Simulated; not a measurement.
# NiAgO2, HSE06: a self-consistent calculation at fixed positions

Program: an electronic-structure code (development build), plane waves with its own PAW datasets. The cell is strained, with displaced atoms. It was generated, and needn't be a real material.

## Input

Lengths are in Å, energies in eV and positions fractional. Keys for the starting density, mixing and convergence are left out.

```yaml
crystal:
  lattice:
    - [2.998377, 0.06187, 0.006456]
    - [-1.445608, 2.695726, 0.03542]
    - [-0.022269, -1.724792, 6.143727]
  atoms:
    - { symbol: Ni, position: [0.519802, 0.063416, 0.497936], spin: 2.0 }
    - { symbol: Ag, position: [0.969052, 0.992965, 0.998349] }
    - { symbol: O, position: [0.047376, 0.15339, 0.323067] }
    - { symbol: O, position: [0.832896, 0.713722, 0.637863] }
kpoints:
  mp_grid: { grid: [7, 7, 3], shift: [0, 0, 0] }
magnetization:
  spin_polarized: true
scf:
  occupations: { method: fermi_dirac }
hamiltonian:
  pseudopotentials: { kind: paw }
  xc: hse06
basis:
  ecutwfc: 420
```

## Result

- Free energy: -14562.6751 eV per cell, -3640.6688 eV per atom (its zero depends on the PAW datasets)
- Energy extrapolated to zero smearing: -14562.6704 eV per cell
- Valence electrons: 49
- k-points at the start of the run: 74
- Spin: collinear
- Total spin moment of the cell: about 1.0 μB

Electrons near each atom are the smooth valence density's integral over a sphere (radii in Å: Ni 1.38, Ag 1.40, O 0.95). The spheres may overlap, only waves up to 11 Å⁻¹ are summed, and the values aren't ionic charges. The spin moments are the program's own, from other spheres that don't overlap.

| Atom | Electrons | Spin moment, μB |
|---|---|---|
| Ni 1 | 18.23 | 1.13 |
| Ag 2 | 18.09 | -0.04 |
| O 3 | 5.66 | -0.14 |
| O 4 | 5.68 | -0.07 |

Long-wave Fourier components of the smooth valence density, as its integral over the cell times exp(-iG·r), in electrons:

| h k l | d, Å | Re | Im |
|---|---|---|---|
| 0 0 1 | 6.168 | -5.68 | -0.81 |
| 0 0 2 | 3.084 | 22.9 | -0.25 |
| 0 1 -1 | 2.684 | 5.61 | 7.15 |
| 1 0 0 | 2.650 | 4.66 | 6.13 |
| 0 1 0 | 2.634 | 24.3 | -3.69 |
| 1 -1 0 | 2.561 | 5.08 | -1.95 |
| 1 0 -1 | 2.555 | 23.8 | 0.54 |
| 1 -1 1 | 2.480 | 23.2 | 5.23 |
| 1 0 1 | 2.331 | 15.5 | -2.56 |
| 0 1 -2 | 2.318 | 13.8 | -5.80 |
| 1 -1 -1 | 2.265 | 14.2 | 5.44 |
| 0 1 1 | 2.225 | -6.24 | 1.54 |
| 1 0 -2 | 2.148 | -7.56 | 2.49 |
| 1 -1 2 | 2.107 | -7.14 | -2.84 |

This state isn't known to be the ground state.
